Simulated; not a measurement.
# Gd4Rb2Cu2S8, PBE: a self-consistent calculation at fixed positions

Program: an electronic-structure code (development build), plane waves with its own PAW datasets. The cell is strained, with displaced atoms. It was generated, and needn't be a real material.

## Input

Lengths are in Å, energies in eV and positions fractional. Keys for the starting density, mixing and convergence are left out.

```yaml
crystal:
  lattice:
    - [4.110562, 0.009234, -0.010815]
    - [2.039468, -6.61679, -0.104787]
    - [0.037324, -0.200283, -13.998791]
  atoms:
    - { symbol: Gd, position: [0.329274, 0.258969, 0.938707] }
    - { symbol: Gd, position: [0.633456, 0.764148, 0.45008] }
    - { symbol: Gd, position: [0.626464, 0.709249, 0.051231] }
    - { symbol: Gd, position: [0.443653, 0.237199, 0.560854] }
    - { symbol: Rb, position: [0.125587, 0.817958, 0.745871] }
    - { symbol: Rb, position: [0.906548, 0.215678, 0.239561] }
    - { symbol: Cu, position: [0.765813, 0.307744, 0.741141] }
    - { symbol: Cu, position: [0.14934, 0.676454, 0.256619] }
    - { symbol: S, position: [0.41361, 0.126597, 0.758376] }
    - { symbol: S, position: [0.633315, 0.837996, 0.25801] }
    - { symbol: S, position: [0.379263, 0.494851, 0.387614] }
    - { symbol: S, position: [0.673789, 0.538521, 0.912317] }
    - { symbol: S, position: [0.714442, 0.498961, 0.610287] }
    - { symbol: S, position: [0.225825, 0.495016, 0.117933] }
    - { symbol: S, position: [0.939734, 0.990061, 0.993325] }
    - { symbol: S, position: [0.049801, 0.980791, 0.521401] }
kpoints:
  mp_grid: { grid: [5, 3, 2], shift: [0.5, 0.0, 0.0] }
magnetization:
  spin_polarized: false
scf:
  occupations: { method: fermi_dirac }
  lower_state_search: "off"
hamiltonian:
  pseudopotentials: { kind: paw }
  xc: pbe
basis:
  ecutwfc: 420
```

## Result

- Free energy: -64324.7276 eV per cell, -4020.2955 eV per atom (its zero depends on the PAW datasets)
- Energy extrapolated to zero smearing: -64323.0859 eV per cell
- Valence electrons: 176
- k-points at the start of the run: 16
- Spin: not polarised

Electrons near each atom are the smooth valence density's integral over a sphere (radii in Å: Gd 1.40, Rb 1.40, Cu 1.40, S 1.32). The spheres may overlap, only waves up to 11 Å⁻¹ are summed, and the values aren't ionic charges.

| Atom | Electrons |
|---|---|
| Gd 1 | 15.82 |
| Gd 2 | 15.90 |
| Gd 3 | 16.06 |
| Gd 4 | 15.91 |
| Rb 5 | 7.54 |
| Rb 6 | 7.50 |
| Cu 7 | 18.68 |
| Cu 8 | 18.89 |
| S 9 | 5.50 |
| S 10 | 5.50 |
| S 11 | 5.40 |
| S 12 | 5.53 |
| S 13 | 5.48 |
| S 14 | 5.45 |
| S 15 | 5.34 |
| S 16 | 5.45 |

Long-wave Fourier components of the smooth valence density, as its integral over the cell times exp(-iG·r), in electrons:

| h k l | d, Å | Re | Im |
|---|---|---|---|
| 0 0 1 | 13.994 | -1.12 | 2.24 |
| 0 0 2 | 6.997 | 2.19 | -2.44 |
| 0 1 0 | 6.619 | -15.7 | 0.86 |
| 0 1 1 | 6.053 | 40.1 | 6.21 |
| 0 1 -1 | 5.917 | -52.3 | -7.02 |
| 0 1 2 | 4.880 | 2.71 | 5.35 |
| 0 1 -2 | 4.740 | 11.6 | 2.11 |
| 0 0 3 | 4.665 | 5.52 | 5.99 |
| 1 0 0 | 3.931 | -19.2 | 7.06 |
| 1 1 0 | 3.920 | 1.76 | 5.12 |
| 0 1 3 | 3.867 | 11.1 | 1.06 |
| 1 1 1 | 3.789 | 4.74 | 2.63 |
| 1 0 -1 | 3.788 | 20.0 | 4.94 |
| 1 0 1 | 3.781 | -7.52 | -14.9 |

This state isn't known to be the ground state.
